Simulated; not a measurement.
# Nb4Au2P4O2, PBEsol: a self-consistent calculation at fixed positions

Program: an electronic-structure code (development build), plane waves with its own PAW datasets. The cell is a known structure type with other elements put in, at an estimated volume. It was generated, and needn't be a real material.

## Input

Lengths are in Å, energies in eV and positions fractional. Keys for the starting density, mixing and convergence are left out.

```yaml
crystal:
  lattice:
    - [0.0, 3.880244, 0.0]
    - [6.923633, -1.940122, 0.0]
    - [-0.919014, 1.940122, -6.878381]
  atoms:
    - { symbol: Nb, position: [0.13227, 0.95199, 0.68745] }
    - { symbol: Nb, position: [0.86773, 0.04801, 0.31255] }
    - { symbol: Nb, position: [0.17372, 0.61602, 0.26858] }
    - { symbol: Nb, position: [0.82628, 0.38398, 0.73142] }
    - { symbol: Au, position: [0.41175, 0.6975, 0.874] }
    - { symbol: Au, position: [0.58825, 0.3025, 0.126] }
    - { symbol: P, position: [0.1488, 0.2684, 0.9708] }
    - { symbol: P, position: [0.8512, 0.7316, 0.0292] }
    - { symbol: P, position: [0.5492, 0.6454, 0.547] }
    - { symbol: P, position: [0.4508, 0.3546, 0.453] }
    - { symbol: O, position: [0.28, 0.929, 0.369] }
    - { symbol: O, position: [0.72, 0.071, 0.631] }
kpoints:
  mp_grid: { grid: [5, 3, 3], shift: [0.0, 0.0, 0.5] }
magnetization:
  spin_polarized: false
scf:
  occupations: { method: fermi_dirac }
  lower_state_search: "off"
hamiltonian:
  pseudopotentials: { kind: paw }
  xc: pbesol
basis:
  ecutwfc: 420
```

## Result

- Free energy: -48078.1956 eV per cell, -4006.5163 eV per atom (its zero depends on the PAW datasets)
- Energy extrapolated to zero smearing: -48078.0130 eV per cell
- Valence electrons: 122
- k-points at the start of the run: 23
- Spin: not polarised

Electrons near each atom are the smooth valence density's integral over a sphere (radii in Å: Nb 1.40, Au 1.40, P 1.39, O 0.95). The spheres may overlap, only waves up to 11 Å⁻¹ are summed, and the values aren't ionic charges.

| Atom | Electrons |
|---|---|
| Nb 1 | 11.24 |
| Nb 2 | 11.24 |
| Nb 3 | 11.27 |
| Nb 4 | 11.27 |
| Au 5 | 18.49 |
| Au 6 | 18.49 |
| P 7 | 5.20 |
| P 8 | 5.20 |
| P 9 | 5.17 |
| P 10 | 5.17 |
| O 11 | 5.69 |
| O 12 | 5.69 |

Long-wave Fourier components of the smooth valence density, as its integral over the cell times exp(-iG·r), in electrons:

| h k l | d, Å | Re | Im |
|---|---|---|---|
| 0 0 1 | 6.878 | 5.48 | 0.00 |
| 0 1 0 | 6.863 | -2.18 | 0.00 |
| 0 1 -1 | 5.216 | -5.71 | 0.00 |
| 0 1 1 | 4.565 | -25.4 | 0.00 |
| 1 0 0 | 3.637 | -8.10 | 0.00 |
| 1 -1 1 | 3.637 | -8.10 | 0.00 |
| 1 0 1 | 3.571 | -12.3 | 0.00 |
| 1 -1 0 | 3.571 | -12.3 | 0.00 |
| 0 0 2 | 3.439 | -18.8 | 0.00 |
| 0 2 0 | 3.431 | -5.67 | 0.00 |
| 0 1 -2 | 3.252 | 21.1 | 0.00 |
| 0 2 -1 | 3.247 | -20.2 | 0.00 |
| 1 0 -1 | 2.948 | -11.6 | 0.00 |
| 1 -1 2 | 2.948 | -11.6 | 0.00 |

This state isn't known to be the ground state.
